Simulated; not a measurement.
# ReLuBa2O6, PBE +U: a self-consistent calculation at fixed positions

Program: an electronic-structure code (development build), plane waves with its own PAW datasets. The cell is a known structure type with other elements put in, at an estimated volume. It was generated, and needn't be a real material.

## Input

Lengths are in Å, energies in eV and positions fractional. Keys for the starting density, mixing and convergence are left out.

```yaml
crystal:
  lattice:
    - [0.0, 4.12752695, 4.12752695]
    - [4.12752695, 0.0, 4.12752695]
    - [4.12752695, 4.12752695, 0.0]
  atoms:
    - { symbol: Re, position: [0.0, 0.0, 0.0], spin: 2.0 }
    - { symbol: Lu, position: [0.5, 0.5, 0.5] }
    - { symbol: Ba, position: [0.25, 0.25, 0.25] }
    - { symbol: Ba, position: [0.75, 0.75, 0.75] }
    - { symbol: O, position: [0.766503408, 0.233496592, 0.233496592] }
    - { symbol: O, position: [0.233496592, 0.766503408, 0.766503408] }
    - { symbol: O, position: [0.233496592, 0.766503408, 0.233496592] }
    - { symbol: O, position: [0.766503408, 0.233496592, 0.766503408] }
    - { symbol: O, position: [0.233496592, 0.233496592, 0.766503408] }
    - { symbol: O, position: [0.766503408, 0.766503408, 0.233496592] }
kpoints:
  mp_grid: { grid: [4, 4, 4], shift: [0.0, 0.0, 0.0] }
magnetization:
  spin_polarized: true
scf:
  occupations: { method: fermi_dirac, width: 0.0835 }
hamiltonian:
  pseudopotentials: { kind: paw }
  xc: pbe
  hubbard:
    projectors: all-electron-ortho-atomic
    sites: [{ species: Re, l: d, u_eff: 3.44 }]
basis:
  ecutwfc: 420
```

## Result

- Free energy: -40912.0266 eV per cell, -4091.2027 eV per atom (its zero depends on the PAW datasets)
- Energy extrapolated to zero smearing: -40912.0142 eV per cell
- Valence electrons: 96
- k-points at the start of the run: 36 (the crystal's symmetry wasn't imposed)
- Spin: collinear
- Total spin moment of the cell: about 2.0 μB

Electrons near each atom are the smooth valence density's integral over a sphere (radii in Å: Re 1.40, Lu 1.40, Ba 1.40, O 0.95). The spheres may overlap, only waves up to 11 Å⁻¹ are summed, and the values aren't ionic charges. The spin moments are the program's own, from other spheres that don't overlap.

| Atom | Electrons | Spin moment, μB |
|---|---|---|
| Re 1 | 14.69 | 0.89 |
| Lu 2 | 23.25 | 0.02 |
| Ba 3 | 7.39 | 0.01 |
| Ba 4 | 7.39 | 0.01 |
| O 5 | 5.76 | 0.03 |
| O 6 | 5.76 | 0.03 |
| O 7 | 5.76 | 0.03 |
| O 8 | 5.76 | 0.03 |
| O 9 | 5.76 | 0.03 |
| O 10 | 5.76 | 0.03 |

Eigenvalues of the Hubbard occupation matrices (spin up; spin down):

- Re 1 5d: 0.41 0.41 0.48 0.94 0.94; 0.28 0.28 0.31 0.39 0.39

Long-wave Fourier components of the smooth valence density, as its integral over the cell times exp(-iG·r), in electrons:

| h k l | d, Å | Re | Im |
|---|---|---|---|
| 0 0 1 | 4.766 | -6.28 | 0.00 |
| 0 1 0 | 4.766 | -6.30 | 0.00 |
| 1 0 0 | 4.766 | -6.30 | 0.00 |
| 1 1 1 | 4.766 | -6.30 | 0.00 |
| 0 1 1 | 4.128 | 30.3 | 0.00 |
| 1 0 1 | 4.128 | 30.3 | 0.00 |
| 1 1 0 | 4.128 | 30.3 | 0.00 |
| 1 2 1 | 2.919 | 22.7 | 0.00 |
| 2 1 1 | 2.919 | 22.7 | 0.00 |
| 0 1 -1 | 2.919 | 22.8 | 0.00 |
| 1 0 -1 | 2.919 | 22.8 | 0.00 |
| 1 1 2 | 2.919 | 22.8 | 0.00 |
| 1 -1 0 | 2.919 | 22.7 | 0.00 |
| 0 1 2 | 2.489 | -9.53 | 0.00 |

This state isn't known to be the ground state.
